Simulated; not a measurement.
# Rb4O4Co2, r2SCAN: a self-consistent calculation at fixed positions

Program: an electronic-structure code (development build), plane waves with its own PAW datasets. The cell is a known structure type with other elements put in, then strained and with its atoms displaced. It was generated, and needn't be a real material.

## Input

Lengths are in Å, energies in eV and positions fractional. Keys for the starting density, mixing and convergence are left out.

```yaml
crystal:
  lattice:
    - [-0.113834, 0.034276, 6.173032]
    - [7.047718, 0.397911, -0.127305]
    - [3.951815, 6.341586, -3.114425]
  atoms:
    - { symbol: Rb, position: [0.179007, 0.188439, 0.309056] }
    - { symbol: Rb, position: [0.849752, 0.847501, 0.670784] }
    - { symbol: Rb, position: [0.400268, 0.485173, 0.711463] }
    - { symbol: Rb, position: [0.620586, 0.499777, 0.266904] }
    - { symbol: O, position: [0.88104, 0.298961, 0.793666] }
    - { symbol: O, position: [0.100685, 0.714741, 0.213675] }
    - { symbol: O, position: [0.599325, 0.111138, 0.199676] }
    - { symbol: O, position: [0.429819, 0.896535, 0.806851] }
    - { symbol: Co, position: [0.251156, 0.010212, 0.996964] }
    - { symbol: Co, position: [0.738192, 0.006261, 0.988858] }
kpoints:
  mp_grid: { grid: [3, 3, 3], shift: [0.0, 0.5, 0.5] }
magnetization:
  spin_polarized: false
scf:
  occupations: { method: fermi_dirac }
  lower_state_search: "off"
hamiltonian:
  pseudopotentials: { kind: paw }
  xc: r2scan
basis:
  ecutwfc: 500
```

## Result

- Free energy: -25640.9694 eV per cell, -2564.0969 eV per atom (its zero depends on the PAW datasets)
- Energy extrapolated to zero smearing: -25640.7351 eV per cell
- Valence electrons: 94
- k-points at the start of the run: 14
- Spin: not polarised

Electrons near each atom are the smooth valence density's integral over a sphere (radii in Å: Rb 1.40, O 0.95, Co 1.39). The spheres may overlap, only waves up to 11 Å⁻¹ are summed, and the values aren't ionic charges.

| Atom | Electrons |
|---|---|
| Rb 1 | 7.45 |
| Rb 2 | 7.45 |
| Rb 3 | 7.47 |
| Rb 4 | 7.46 |
| O 5 | 5.42 |
| O 6 | 5.41 |
| O 7 | 5.42 |
| O 8 | 5.43 |
| Co 9 | 15.79 |
| Co 10 | 15.86 |

Long-wave Fourier components of the smooth valence density, as its integral over the cell times exp(-iG·r), in electrons:

| h k l | d, Å | Re | Im |
|---|---|---|---|
| 0 1 1 | 6.414 | 26.3 | 0.32 |
| 0 0 1 | 6.129 | 29.5 | 0.66 |
| 0 1 0 | 5.799 | 29.6 | -3.09 |
| 1 0 0 | 5.543 | -5.89 | 1.44 |
| 1 0 -1 | 5.479 | 0.92 | 1.08 |
| 1 -1 -1 | 4.719 | 1.68 | -0.26 |
| 1 1 0 | 4.547 | 2.03 | 1.66 |
| 1 -1 -2 | 3.867 | 3.34 | 4.47 |
| 1 1 1 | 3.812 | 1.61 | -0.82 |
| 0 1 2 | 3.724 | 37.2 | 2.89 |
| 1 -1 0 | 3.623 | -0.77 | -0.97 |
| 1 1 -1 | 3.509 | -3.71 | -2.39 |
| 0 2 1 | 3.504 | 3.27 | 0.23 |
| 1 0 1 | 3.429 | -6.30 | -0.23 |

This state isn't known to be the ground state.
